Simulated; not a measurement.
# CdAg2O6, r2SCAN: a self-consistent calculation at fixed positions

Program: an electronic-structure code (development build), plane waves with its own PAW datasets. The cell is a known structure type with other elements put in, then strained and with its atoms displaced. It was generated, and needn't be a real material.

## Input

Lengths are in Å, energies in eV and positions fractional. Keys for the starting density, mixing and convergence are left out.

```yaml
crystal:
  lattice:
    - [4.875426, 0.00621, -0.010382]
    - [-2.432335, 4.191747, -0.00294]
    - [-0.010466, -0.009465, 4.941404]
  atoms:
    - { symbol: Cd, position: [0.002051, 0.002962, 0.999905] }
    - { symbol: Ag, position: [0.328456, 0.663032, 0.486974] }
    - { symbol: Ag, position: [0.662101, 0.330303, 0.503812] }
    - { symbol: O, position: [0.623262, 0.001337, 0.291481] }
    - { symbol: O, position: [0.006686, 0.626682, 0.299202] }
    - { symbol: O, position: [0.37612, 0.378977, 0.298966] }
    - { symbol: O, position: [0.000527, 0.3783, 0.711417] }
    - { symbol: O, position: [0.373357, 0.001642, 0.713039] }
    - { symbol: O, position: [0.620936, 0.6175, 0.714539] }
kpoints:
  mp_grid: { grid: [4, 4, 4], shift: [0.5, 0.0, 0.5] }
magnetization:
  spin_polarized: false
scf:
  occupations: { method: fermi_dirac }
  lower_state_search: "off"
hamiltonian:
  pseudopotentials: { kind: paw }
  xc: r2scan
basis:
  ecutwfc: 500
```

## Result

- Free energy: -26868.0706 eV per cell, -2985.3412 eV per atom (its zero depends on the PAW datasets)
- Energy extrapolated to zero smearing: -26868.0703 eV per cell
- Valence electrons: 94
- k-points at the start of the run: 32
- Spin: not polarised

Electrons near each atom are the smooth valence density's integral over a sphere (radii in Å: Cd 1.40, Ag 1.40, O 0.95). The spheres may overlap, only waves up to 11 Å⁻¹ are summed, and the values aren't ionic charges.

| Atom | Electrons |
|---|---|
| Cd 1 | 18.53 |
| Ag 2 | 20.40 |
| Ag 3 | 20.29 |
| O 4 | 5.81 |
| O 5 | 5.85 |
| O 6 | 5.86 |
| O 7 | 5.76 |
| O 8 | 5.76 |
| O 9 | 5.76 |

Long-wave Fourier components of the smooth valence density, as its integral over the cell times exp(-iG·r), in electrons:

| h k l | d, Å | Re | Im |
|---|---|---|---|
| 0 0 1 | 4.941 | -23.0 | -0.62 |
| 1 0 0 | 4.220 | -3.27 | -1.01 |
| 1 -1 0 | 4.211 | -3.31 | -0.15 |
| 0 1 0 | 4.195 | -3.50 | -0.67 |
| 1 0 -1 | 3.218 | 28.8 | 0.08 |
| 1 -1 -1 | 3.208 | 26.2 | -0.24 |
| 0 1 -1 | 3.204 | 26.7 | -0.03 |
| 1 -1 1 | 3.202 | 29.2 | 0.95 |
| 1 0 1 | 3.200 | 26.3 | 0.76 |
| 0 1 1 | 3.192 | 29.3 | 0.23 |
| 0 0 2 | 2.471 | 12.6 | 2.40 |
| 2 -1 0 | 2.438 | 21.3 | 0.79 |
| 1 1 0 | 2.429 | 21.8 | 0.92 |
| 1 -2 0 | 2.423 | 21.3 | -0.01 |

This state isn't known to be the ground state.
